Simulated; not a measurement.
# NbBr6Rb2, BLYP: a self-consistent calculation at fixed positions

Program: an electronic-structure code (development build), plane waves with its own PAW datasets. The cell is a known structure type with other elements put in, at an estimated volume. It was generated, and needn't be a real material.

## Input

Lengths are in Å, energies in eV and positions fractional. Keys for the starting density, mixing and convergence are left out.

```yaml
crystal:
  lattice:
    - [3.657997, 6.335833, 0.0]
    - [-3.657997, 6.335833, 0.0]
    - [0.0, 0.0, 5.785166]
  atoms:
    - { symbol: Nb, position: [0.0, 0.0, 0.0] }
    - { symbol: Br, position: [0.156, 0.688, 0.202] }
    - { symbol: Br, position: [0.156, 0.156, 0.202] }
    - { symbol: Br, position: [0.688, 0.156, 0.202] }
    - { symbol: Br, position: [0.844, 0.312, 0.798] }
    - { symbol: Br, position: [0.312, 0.844, 0.798] }
    - { symbol: Br, position: [0.844, 0.844, 0.798] }
    - { symbol: Rb, position: [0.33333, 0.33334, 0.669] }
    - { symbol: Rb, position: [0.66667, 0.66666, 0.331] }
kpoints:
  mp_grid: { grid: [3, 3, 3], shift: [0.0, 0.0, 0.5] }
magnetization:
  spin_polarized: false
scf:
  occupations: { method: fermi_dirac }
  lower_state_search: "off"
hamiltonian:
  pseudopotentials: { kind: paw }
  xc: blyp
basis:
  ecutwfc: 420
```

## Result

- Free energy: -27899.7028 eV per cell, -3099.9670 eV per atom (its zero depends on the PAW datasets)
- Energy extrapolated to zero smearing: -27899.6162 eV per cell
- Valence electrons: 73
- k-points at the start of the run: 7
- Spin: not polarised

Electrons near each atom are the smooth valence density's integral over a sphere (radii in Å: Nb 1.40, Br 1.40, Rb 1.40). The spheres may overlap, only waves up to 11 Å⁻¹ are summed, and the values aren't ionic charges.

| Atom | Electrons |
|---|---|
| Nb 1 | 12.31 |
| Br 2 | 6.34 |
| Br 3 | 6.34 |
| Br 4 | 6.34 |
| Br 5 | 6.34 |
| Br 6 | 6.34 |
| Br 7 | 6.34 |
| Rb 8 | 7.44 |
| Rb 9 | 7.44 |

Long-wave Fourier components of the smooth valence density, as its integral over the cell times exp(-iG·r), in electrons:

| h k l | d, Å | Re | Im |
|---|---|---|---|
| 0 1 0 | 6.336 | 12.2 | 0.00 |
| 1 0 0 | 6.336 | 12.2 | 0.00 |
| 1 1 0 | 6.336 | 12.2 | 0.00 |
| 0 0 1 | 5.785 | 13.7 | 0.00 |
| 0 1 1 | 4.272 | 16.2 | 0.00 |
| 0 1 -1 | 4.272 | 11.5 | 0.00 |
| 1 0 1 | 4.272 | 16.2 | 0.00 |
| 1 0 -1 | 4.272 | 11.5 | 0.00 |
| 1 1 1 | 4.272 | 11.5 | 0.00 |
| 1 1 -1 | 4.272 | 16.2 | 0.00 |
| 1 2 0 | 3.658 | 10.9 | 0.00 |
| 1 -1 0 | 3.658 | 10.9 | 0.00 |
| 2 1 0 | 3.658 | 10.9 | 0.00 |
| 0 2 0 | 3.168 | -6.67 | 0.00 |

This state isn't known to be the ground state.
